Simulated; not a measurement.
# CdLi, r2SCAN: a self-consistent calculation at fixed positions

Program: an electronic-structure code (development build), plane waves with its own PAW datasets. The cell is a known structure type with other elements put in, at an estimated volume. It was generated, and needn't be a real material.

## Input

Lengths are in Å, energies in eV and positions fractional. Keys for the starting density, mixing and convergence are left out.

```yaml
crystal:
  lattice:
    - [3.273539, 0.0, 0.0]
    - [0.0, 3.273539, 0.0]
    - [0.0, 0.0, 3.273539]
  atoms:
    - { symbol: Cd, position: [0.5, 0.5, 0.5] }
    - { symbol: Li, position: [0.0, 0.0, 0.0] }
kpoints:
  mp_grid: { grid: [6, 6, 6], shift: [0.5, 0.5, 0.5] }
magnetization:
  spin_polarized: false
scf:
  occupations: { method: fermi_dirac }
  lower_state_search: "off"
hamiltonian:
  pseudopotentials: { kind: paw }
  xc: r2scan
basis:
  ecutwfc: 500
```

## Result

- Free energy: -8473.8511 eV per cell, -4236.9256 eV per atom (its zero depends on the PAW datasets)
- Energy extrapolated to zero smearing: -8473.8421 eV per cell
- Valence electrons: 23
- k-points at the start of the run: 10
- Spin: not polarised

Electrons near each atom are the smooth valence density's integral over a sphere (radii in Å: Cd 1.40, Li 1.40). The spheres may overlap, only waves up to 11 Å⁻¹ are summed, and the values aren't ionic charges.

| Atom | Electrons |
|---|---|
| Cd 1 | 18.75 |
| Li 2 | 2.78 |

Long-wave Fourier components of the smooth valence density, as the integral over the cell of the density times exp(-iG·r), in electrons:

| h k l | d, Å | Re | Im |
|---|---|---|---|
| 0 0 1 | 3.273 | -12.3 | 0.00 |
| 0 1 0 | 3.273 | -12.3 | 0.00 |
| 1 0 0 | 3.273 | -12.3 | 0.00 |
| 0 1 1 | 2.315 | 12.4 | 0.00 |
| 0 1 -1 | 2.315 | 12.4 | 0.00 |
| 1 0 1 | 2.315 | 12.4 | 0.00 |
| 1 0 -1 | 2.315 | 12.4 | 0.00 |
| 1 1 0 | 2.315 | 12.4 | 0.00 |
| 1 -1 0 | 2.315 | 12.4 | 0.00 |
| 1 1 1 | 1.890 | -7.13 | 0.00 |
| 1 1 -1 | 1.890 | -7.13 | 0.00 |
| 1 -1 1 | 1.890 | -7.13 | 0.00 |
| 1 -1 -1 | 1.890 | -7.13 | 0.00 |
| 0 0 2 | 1.637 | 8.24 | 0.00 |

This state isn't known to be the ground state.
